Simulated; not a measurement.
# Li3SmBi2, PBE: a self-consistent calculation at fixed positions

Program: an electronic-structure code (development build), plane waves with its own PAW datasets. The cell is disordered. It was generated, and needn't be a real material.

## Input

Lengths are in Å, energies in eV and positions fractional. Keys for the starting density, mixing and convergence are left out.

```yaml
crystal:
  lattice:
    - [5.251054, -0.079515, -0.459525]
    - [0.774305, 4.972469, -0.801887]
    - [0.635539, 0.334811, 5.154465]
  atoms:
    - { symbol: Li, position: [0.079267, 0.606743, 0.394872] }
    - { symbol: Li, position: [0.475669, 0.72411, 0.646546] }
    - { symbol: Li, position: [0.238387, 0.358531, 0.829091] }
    - { symbol: Sm, position: [0.788558, 0.166873, 0.560759] }
    - { symbol: Bi, position: [0.31754, 0.043248, 0.231907] }
    - { symbol: Bi, position: [0.623374, 0.531588, 0.107376] }
kpoints:
  mp_grid: { grid: [4, 4, 4], shift: [0.0, 0.5, 0.0] }
magnetization:
  spin_polarized: false
scf:
  occupations: { method: fermi_dirac }
  lower_state_search: "off"
hamiltonian:
  pseudopotentials: { kind: paw }
  xc: pbe
basis:
  ecutwfc: 420
```

## Result

- Free energy: -33647.7472 eV per cell, -5607.9579 eV per atom (its zero depends on the PAW datasets)
- Energy extrapolated to zero smearing: -33647.3126 eV per cell
- Valence electrons: 55
- k-points at the start of the run: 32
- Spin: not polarised

Electrons near each atom are the smooth valence density's integral over a sphere (radii in Å: Li 1.40, Sm 1.40, Bi 1.40). The spheres may overlap, only waves up to 11 Å⁻¹ are summed, and the values aren't ionic charges.

| Atom | Electrons |
|---|---|
| Li 1 | 2.76 |
| Li 2 | 2.78 |
| Li 3 | 2.76 |
| Sm 4 | 13.78 |
| Bi 5 | 13.01 |
| Bi 6 | 13.01 |

Long-wave Fourier components of the smooth valence density, as its integral over the cell times exp(-iG·r), in electrons:

| h k l | d, Å | Re | Im |
|---|---|---|---|
| 1 0 0 | 5.206 | -10.4 | 5.74 |
| 0 0 1 | 5.184 | -3.35 | -11.9 |
| 0 1 0 | 5.021 | 2.14 | -9.56 |
| 1 1 0 | 3.928 | 7.63 | -11.9 |
| 0 1 -1 | 3.762 | -12.8 | 8.58 |
| 1 0 1 | 3.761 | -15.2 | 1.53 |
| 1 0 -1 | 3.592 | -1.44 | -11.3 |
| 0 1 1 | 3.470 | -7.34 | 4.33 |
| 1 -1 0 | 3.365 | -1.31 | -4.21 |
| 1 1 -1 | 3.174 | 4.54 | -13.4 |
| 1 1 1 | 3.089 | -15.3 | -2.98 |
| 1 -1 1 | 2.938 | -2.35 | -12.8 |
| 1 -1 -1 | 2.720 | 25.6 | -6.56 |
| 2 0 0 | 2.603 | -9.97 | 0.67 |

This state isn't known to be the ground state.
